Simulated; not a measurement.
# Ca2Ag4, r2SCAN: a self-consistent calculation at fixed positions

Program: an electronic-structure code (development build), plane waves with its own PAW datasets. The cell is a known structure type with other elements put in, then strained and with its atoms displaced. It was generated, and needn't be a real material.

## Input

Lengths are in Å, energies in eV and positions fractional. Keys for the starting density, mixing and convergence are left out.

```yaml
crystal:
  lattice:
    - [0.01546, 3.979131, 3.970679]
    - [4.012526, 0.001623, 3.984516]
    - [3.997071, 3.977513, 0.017078]
  atoms:
    - { symbol: Ca, position: [0.019657, 0.952185, 0.986567] }
    - { symbol: Ca, position: [0.282627, 0.25082, 0.232765] }
    - { symbol: Ag, position: [0.646825, 0.598578, 0.615435] }
    - { symbol: Ag, position: [0.097864, 0.622583, 0.6388] }
    - { symbol: Ag, position: [0.640843, 0.60638, 0.145658] }
    - { symbol: Ag, position: [0.592509, 0.115411, 0.645279] }
kpoints:
  mp_grid: { grid: [4, 4, 4], shift: [0.0, 0.0, 0.0] }
magnetization:
  spin_polarized: false
scf:
  occupations: { method: fermi_dirac }
  lower_state_search: "off"
hamiltonian:
  pseudopotentials: { kind: paw }
  xc: r2scan
basis:
  ecutwfc: 500
```

## Result

- Free energy: -34060.0452 eV per cell, -5676.6742 eV per atom (its zero depends on the PAW datasets)
- Energy extrapolated to zero smearing: -34059.9550 eV per cell
- Valence electrons: 96
- k-points at the start of the run: 36
- Spin: not polarised

Electrons near each atom are the smooth valence density's integral over a sphere (radii in Å: Ca 1.40, Ag 1.40). The spheres may overlap, only waves up to 11 Å⁻¹ are summed, and the values aren't ionic charges.

| Atom | Electrons |
|---|---|
| Ca 1 | 8.43 |
| Ca 2 | 8.42 |
| Ag 3 | 18.19 |
| Ag 4 | 18.18 |
| Ag 5 | 18.19 |
| Ag 6 | 18.16 |

Long-wave Fourier components of the smooth valence density, as the integral over the cell of the density times exp(-iG·r), in electrons:

| h k l | d, Å | Re | Im |
|---|---|---|---|
| 1 1 1 | 4.610 | -13.9 | -13.3 |
| 0 1 0 | 4.608 | -17.8 | 14.3 |
| 1 0 0 | 4.586 | -14.0 | 16.3 |
| 0 0 1 | 4.584 | -13.9 | 15.9 |
| 0 1 1 | 3.997 | 3.04 | 2.25 |
| 1 0 1 | 3.978 | 2.19 | 0.03 |
| 1 1 0 | 3.969 | -5.95 | 1.84 |
| 1 2 1 | 2.827 | 10.2 | -1.76 |
| 1 -1 0 | 2.819 | 9.35 | -13.0 |
| 1 1 2 | 2.819 | 10.7 | 3.18 |
| 2 1 1 | 2.811 | 9.66 | -1.96 |
| 0 1 -1 | 2.808 | 10.7 | -2.15 |
| 1 0 -1 | 2.805 | 9.59 | -4.51 |
| 1 2 2 | 2.413 | 19.7 | -14.5 |

This state isn't known to be the ground state.
